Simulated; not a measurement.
# Nb6H2, r2SCAN: a self-consistent calculation at fixed positions

Program: an electronic-structure code (development build), plane waves with its own PAW datasets. The cell is a crystal's, with a point defect. It was generated, and needn't be a real material.

## Input

Lengths are in Å, energies in eV and positions fractional. Keys for the starting density, mixing and convergence are left out.

```yaml
crystal:
  lattice:
    - [4.725046, -0.03289, -0.02055]
    - [-0.03289, 4.766017, 0.111652]
    - [-0.02055, 0.111652, 4.665637]
  atoms:
    - { symbol: Nb, position: [0.994551, 0.001038, 0.995031] }
    - { symbol: H, position: [0.499126, 0.505073, 0.46391] }
    - { symbol: Nb, position: [0.234388, 0.980828, 0.418996] }
    - { symbol: Nb, position: [0.555558, 0.762951, 0.986598] }
    - { symbol: Nb, position: [0.708159, 0.988502, 0.518802] }
    - { symbol: Nb, position: [0.536329, 0.243024, 0.999979] }
    - { symbol: H, position: [0.075816, 0.468147, 0.799247] }
    - { symbol: Nb, position: [0.060151, 0.549945, 0.175971] }
kpoints:
  mp_grid: { grid: [4, 4, 4], shift: [0.0, 0.0, 0.0] }
magnetization:
  spin_polarized: false
scf:
  occupations: { method: tetrahedron }
  lower_state_search: "off"
hamiltonian:
  pseudopotentials: { kind: paw }
  xc: r2scan
total_charge: -1
basis:
  ecutwfc: 500
```

## Result

- Free energy: -27382.4077 eV per cell, -3422.8010 eV per atom (its zero depends on the PAW datasets)
- Valence electrons: 81
- k-points at the start of the run: 36
- Spin: not polarised

Electrons near each atom are the smooth valence density's integral over a sphere (radii in Å: Nb 1.40, H 0.66). The spheres may overlap, only waves up to 11 Å⁻¹ are summed, and the values aren't ionic charges.

| Atom | Electrons |
|---|---|
| Nb 1 | 12.86 |
| H 2 | 0.55 |
| Nb 3 | 12.55 |
| Nb 4 | 12.61 |
| Nb 5 | 12.35 |
| Nb 6 | 12.37 |
| H 7 | 0.64 |
| Nb 8 | 12.22 |

Long-wave Fourier components of the smooth valence density, as its integral over the cell times exp(-iG·r), in electrons:

| h k l | d, Å | Re | Im |
|---|---|---|---|
| 0 1 0 | 4.762 | 20.0 | 4.78 |
| 1 0 0 | 4.725 | -1.52 | 1.63 |
| 0 0 1 | 4.662 | 15.0 | -10.7 |
| 0 1 1 | 3.413 | -6.59 | 3.08 |
| 1 -1 0 | 3.377 | -1.57 | 1.18 |
| 1 0 -1 | 3.332 | 5.63 | 9.14 |
| 1 1 0 | 3.331 | -0.94 | 5.69 |
| 1 0 1 | 3.305 | -8.56 | -3.90 |
| 0 1 -1 | 3.255 | -10.2 | -3.69 |
| 1 -1 -1 | 2.787 | 8.40 | -5.27 |
| 1 1 1 | 2.746 | 2.74 | 4.53 |
| 1 -1 1 | 2.685 | -0.51 | 4.85 |
| 1 1 -1 | 2.676 | 2.40 | -0.43 |
| 0 2 0 | 2.381 | 10.3 | -0.46 |

This state isn't known to be the ground state.
